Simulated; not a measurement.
# Be2Si, r2SCAN: a self-consistent calculation at fixed positions

Program: an electronic-structure code (development build), plane waves with its own PAW datasets. The cell is a known structure type with other elements put in, at an estimated volume, with no exact symmetry. It was generated, and needn't be a real material.

## Input

Lengths are in Å, energies in eV and positions fractional. Keys for the starting density, mixing and convergence are left out.

```yaml
crystal:
  lattice:
    - [-0.0133825, 2.70531485, 2.69479413]
    - [2.65406711, -0.01664786, 2.69805949]
    - [2.63338453, 2.68789861, 0.00403473]
  atoms:
    - { symbol: Be, position: [0.25291, 0.24629, 0.251638] }
    - { symbol: Be, position: [0.738899, 0.747514, 0.771083] }
    - { symbol: Si, position: [0.004696, 2.3e-05, 0.00317] }
kpoints:
  mp_grid: { grid: [6, 6, 6], shift: [0.0, 0.0, 0.5] }
magnetization:
  spin_polarized: false
scf:
  occupations: { method: fermi_dirac }
  lower_state_search: "off"
hamiltonian:
  pseudopotentials: { kind: paw }
  xc: r2scan
basis:
  ecutwfc: 500
```

## Result

- Free energy: -824.9542 eV per cell, -274.9847 eV per atom (its zero depends on the PAW datasets)
- Energy extrapolated to zero smearing: -824.9460 eV per cell
- Valence electrons: 8
- k-points at the start of the run: 108
- Spin: not polarised

Electrons near each atom are the smooth valence density's integral over a sphere (radii in Å: Be 1.31, Si 1.40). The spheres may overlap, only waves up to 11 Å⁻¹ are summed, and the values aren't ionic charges.

| Atom | Electrons |
|---|---|
| Be 1 | 1.92 |
| Be 2 | 1.92 |
| Si 3 | 3.69 |

Long-wave Fourier components of the smooth valence density, as its integral over the cell times exp(-iG·r), in electrons:

| h k l | d, Å | Re | Im |
|---|---|---|---|
| 0 1 0 | 3.114 | 1.25 | 0.00 |
| 1 0 0 | 3.109 | 1.17 | -0.05 |
| 1 1 1 | 3.088 | 1.17 | -0.06 |
| 0 0 1 | 3.082 | 1.27 | -0.02 |
| 1 0 1 | 2.705 | 0.03 | -0.01 |
| 1 1 0 | 2.694 | 0.04 | -0.07 |
| 0 1 1 | 2.650 | 0.04 | 0.03 |
| 2 1 1 | 1.909 | -0.12 | 0.01 |
| 0 1 -1 | 1.909 | -0.09 | 0.00 |
| 1 -1 0 | 1.905 | -0.12 | 0.00 |
| 1 2 1 | 1.892 | -0.13 | 0.01 |
| 1 0 -1 | 1.887 | -0.13 | 0.00 |
| 1 1 2 | 1.881 | -0.13 | 0.01 |
| 1 -1 1 | 1.633 | -0.26 | 0.01 |

This state isn't known to be the ground state.
